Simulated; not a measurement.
# K4P2Sn2, a composed functional: a self-consistent calculation at fixed positions

Program: an electronic-structure code (development build), plane waves with its own PAW datasets. The cell is a known structure type with other elements put in, at an estimated volume. It was generated, and needn't be a real material.

## Input

Lengths are in Å, energies in eV and positions fractional. Keys for the starting density, mixing and convergence are left out.

```yaml
crystal:
  lattice:
    - [5.231473, 4.154111, 0.0]
    - [5.231473, -4.154111, 0.0]
    - [0.0, 0.0, -6.293803]
  atoms:
    - { symbol: K, position: [0.6822, 0.9744, 0.76] }
    - { symbol: K, position: [0.3178, 0.0256, 0.26] }
    - { symbol: K, position: [0.9744, 0.6822, 0.24] }
    - { symbol: K, position: [0.0256, 0.3178, 0.74] }
    - { symbol: P, position: [0.5023, 0.5023, 0.0] }
    - { symbol: P, position: [0.4977, 0.4977, 0.5] }
    - { symbol: Sn, position: [0.237, 0.763, 0.75] }
    - { symbol: Sn, position: [0.763, 0.237, 0.25] }
kpoints:
  mp_grid: { grid: [2, 2, 2], shift: [0, 0, 0] }
magnetization:
  spin_polarized: false
scf:
  occupations: { method: fermi_dirac }
hamiltonian:
  pseudopotentials: { kind: paw }
  xc: { preset: r2scan0, exx: 0.091 }
basis:
  ecutwfc: 500
```

## Result

The hybrid ran on the mesh above. Its free energy and density were then corrected to a 3×3×3 mesh, by adding the change that an r2SCAN run showed between the two meshes.

- Free energy: -19765.2503 eV per cell, -2470.6563 eV per atom (its zero depends on the PAW datasets)
- Valence electrons: 74
- k-points at the start of the run: 6
- Spin: not polarised

Electrons near each atom are the smooth valence density's integral over a sphere (radii in Å: K 1.40, P 1.39, Sn 1.40). The spheres may overlap, only waves up to 11 Å⁻¹ are summed, and the values aren't ionic charges.

| Atom | Electrons |
|---|---|
| K 1 | 7.83 |
| K 2 | 7.83 |
| K 3 | 7.83 |
| K 4 | 7.83 |
| P 5 | 4.17 |
| P 6 | 4.17 |
| Sn 7 | 12.19 |
| Sn 8 | 12.19 |

Long-wave Fourier components of the smooth valence density, as its integral over the cell times exp(-iG·r), in electrons:

| h k l | d, Å | Re | Im |
|---|---|---|---|
| 0 1 0 | 6.506 | 2.47 | 0.00 |
| 1 0 0 | 6.506 | 2.47 | 0.00 |
| 1 1 0 | 5.231 | 14.5 | 0.00 |
| 0 1 1 | 4.524 | -11.5 | 0.98 |
| 0 1 -1 | 4.524 | 11.5 | 0.98 |
| 1 0 1 | 4.524 | 11.5 | 0.98 |
| 1 0 -1 | 4.524 | -11.5 | 0.98 |
| 1 -1 0 | 4.154 | -20.9 | 0.00 |
| 1 1 1 | 4.023 | 0.00 | 1.11 |
| 1 1 -1 | 4.023 | 0.00 | 1.11 |
| 1 -1 1 | 3.467 | -18.5 | 0.00 |
| 1 -1 -1 | 3.467 | 18.5 | 0.00 |
| 0 2 0 | 3.253 | -9.91 | 0.00 |
| 2 0 0 | 3.253 | -9.91 | 0.00 |

This state isn't known to be the ground state.
